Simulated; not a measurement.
# Rb3Au3Sb2, r2SCAN0: a self-consistent calculation at fixed positions

Program: an electronic-structure code (development build), plane waves with its own PAW datasets. The cell matches entry 1510512 of the Crystallography Open Database, at 1.024 times its volume per atom.

## Input

Lengths are in Å, energies in eV and positions fractional. Keys for the starting density, mixing and convergence are left out.

```yaml
crystal:
  lattice:
    - [3.246719, 5.62348, 0.0]
    - [-3.246719, 5.62348, 0.0]
    - [-3.246719, 1.87449, 7.286599]
  atoms:
    - { symbol: Rb, position: [0.5, 0.0, 0.5] }
    - { symbol: Rb, position: [0.0813, 0.8374, 0.2439] }
    - { symbol: Rb, position: [0.9187, 0.1626, 0.7561] }
    - { symbol: Au, position: [0.5, 0.5, 0.0] }
    - { symbol: Au, position: [0.0, 0.5, 0.0] }
    - { symbol: Au, position: [0.5, 0.0, 0.0] }
    - { symbol: Sb, position: [0.2471, 0.5058, 0.7413] }
    - { symbol: Sb, position: [0.7529, 0.4942, 0.2587] }
kpoints:
  mp_grid: { grid: [2, 2, 2], shift: [0, 0, 0] }
magnetization:
  spin_polarized: false
scf:
  occupations: { method: fermi_dirac, width: 0.0263 }
hamiltonian:
  pseudopotentials: { kind: paw }
  xc: r2scan0
basis:
  ecutwfc: 500
```

## Result

The hybrid ran on the mesh above. Its free energy and density were then corrected to a 4×4×3 mesh, by adding the change that an r2SCAN run showed between the two meshes.

- Free energy: -62317.5553 eV per cell, -7789.6944 eV per atom (its zero depends on the PAW datasets)
- Valence electrons: 114
- k-points at the start of the run: 4
- Spin: not polarised

Electrons near each atom are the smooth valence density's integral over a sphere (radii in Å: Rb 1.40, Au 1.40, Sb 1.40). The spheres may overlap, only waves up to 11 Å⁻¹ are summed, and the values aren't ionic charges.

| Atom | Electrons |
|---|---|
| Rb 1 | 7.44 |
| Rb 2 | 7.47 |
| Rb 3 | 7.47 |
| Au 4 | 17.88 |
| Au 5 | 17.88 |
| Au 6 | 17.88 |
| Sb 7 | 13.25 |
| Sb 8 | 13.25 |

Long-wave Fourier components of the smooth valence density, as its integral over the cell times exp(-iG·r), in electrons:

| h k l | d, Å | Re | Im |
|---|---|---|---|
| 0 0 1 | 7.287 | 43.9 | 0.00 |
| 0 1 1 | 5.446 | -10.8 | 0.00 |
| 1 0 0 | 5.446 | -10.8 | 0.00 |
| 1 1 0 | 5.446 | -10.8 | 0.00 |
| 0 1 0 | 5.000 | -27.1 | 0.00 |
| 1 0 -1 | 5.000 | -27.1 | 0.00 |
| 1 1 1 | 5.000 | -27.1 | 0.00 |
| 0 1 2 | 3.919 | 7.75 | 0.00 |
| 1 0 1 | 3.919 | 7.75 | 0.00 |
| 1 1 -1 | 3.919 | 7.75 | 0.00 |
| 0 0 2 | 3.643 | 15.1 | 0.00 |
| 0 1 -1 | 3.452 | -24.1 | 0.00 |
| 1 0 -2 | 3.452 | -24.1 | 0.00 |
| 1 1 2 | 3.452 | -24.1 | 0.00 |

This state isn't known to be the ground state.
